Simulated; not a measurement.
# O4H8, a composed functional: a self-consistent calculation at fixed positions

Program: an electronic-structure code (development build), plane waves with its own PAW datasets. The cell matches entry 1530224 of the Crystallography Open Database, at 0.987 times its volume per atom.

## Input

Lengths are in Å, energies in eV and positions fractional. Keys for the starting density, mixing and convergence are left out.

```yaml
crystal:
  lattice:
    - [0.0, 4.635575, 0.0]
    - [4.635575, 0.0, 0.0]
    - [2.317787, 2.317787, -3.372639]
  atoms:
    - { symbol: O, position: [0.3571, 0.1071, 0.7858] }
    - { symbol: O, position: [0.1071, 0.3571, 0.2858] }
    - { symbol: O, position: [0.6429, 0.8929, 0.2142] }
    - { symbol: O, position: [0.8929, 0.6429, 0.7142] }
    - { symbol: H, position: [0.6092, 0.1935, 0.613] }
    - { symbol: H, position: [0.1935, 0.2778, 0.113] }
    - { symbol: H, position: [0.2778, 0.1935, 0.613] }
    - { symbol: H, position: [0.1935, 0.6092, 0.113] }
    - { symbol: H, position: [0.3908, 0.8065, 0.387] }
    - { symbol: H, position: [0.8065, 0.3908, 0.887] }
    - { symbol: H, position: [0.7222, 0.8065, 0.387] }
    - { symbol: H, position: [0.8065, 0.7222, 0.887] }
kpoints:
  mp_grid: { grid: [5, 5, 5], shift: [0.0, 0.0, 0.5] }
magnetization:
  spin_polarized: false
scf:
  occupations: { method: fermi_dirac }
  lower_state_search: "off"
hamiltonian:
  pseudopotentials: { kind: paw }
  xc: { exchange: b88, correlation: pbe }
basis:
  ecutwfc: 420
```

## Result

- Free energy: -2403.5177 eV per cell, -200.2931 eV per atom (its zero depends on the PAW datasets)
- Energy extrapolated to zero smearing: -2403.5177 eV per cell
- Valence electrons: 32
- k-points at the start of the run: 18
- Spin: not polarised

Electrons near each atom are the smooth valence density's integral over a sphere (radii in Å: O 0.95, H 0.66). The spheres may overlap, only waves up to 11 Å⁻¹ are summed, and the values aren't ionic charges.

| Atom | Electrons |
|---|---|
| O 1 | 6.03 |
| O 2 | 6.03 |
| O 3 | 6.03 |
| O 4 | 6.03 |
| H 5 | 1.06 |
| H 6 | 1.06 |
| H 7 | 1.06 |
| H 8 | 1.06 |
| H 9 | 1.06 |
| H 10 | 1.06 |
| H 11 | 1.06 |
| H 12 | 1.06 |

Long-wave Fourier components of the smooth valence density, as the integral over the cell of the density times exp(-iG·r), in electrons:

| h k l | d, Å | Re | Im |
|---|---|---|---|
| 0 1 0 | 3.820 | 1.26 | 0.00 |
| 1 0 0 | 3.820 | 1.26 | 0.00 |
| 0 1 1 | 3.820 | 1.26 | 0.00 |
| 1 0 1 | 3.820 | -1.26 | 0.00 |
| 1 1 0 | 2.351 | -15.6 | 0.00 |
| 1 1 2 | 2.351 | 15.6 | 0.00 |
| 1 -1 1 | 2.351 | 15.6 | 0.00 |
| 1 -1 -1 | 2.351 | -15.6 | 0.00 |
| 0 2 1 | 2.318 | 15.5 | 0.00 |
| 2 0 1 | 2.318 | -15.5 | 0.00 |
| 0 1 -1 | 2.023 | 1.38 | 0.00 |
| 1 0 -1 | 2.023 | -1.38 | 0.00 |
| 0 1 2 | 2.023 | 1.38 | 0.00 |
| 1 0 2 | 2.023 | 1.38 | 0.00 |

This state isn't known to be the ground state.
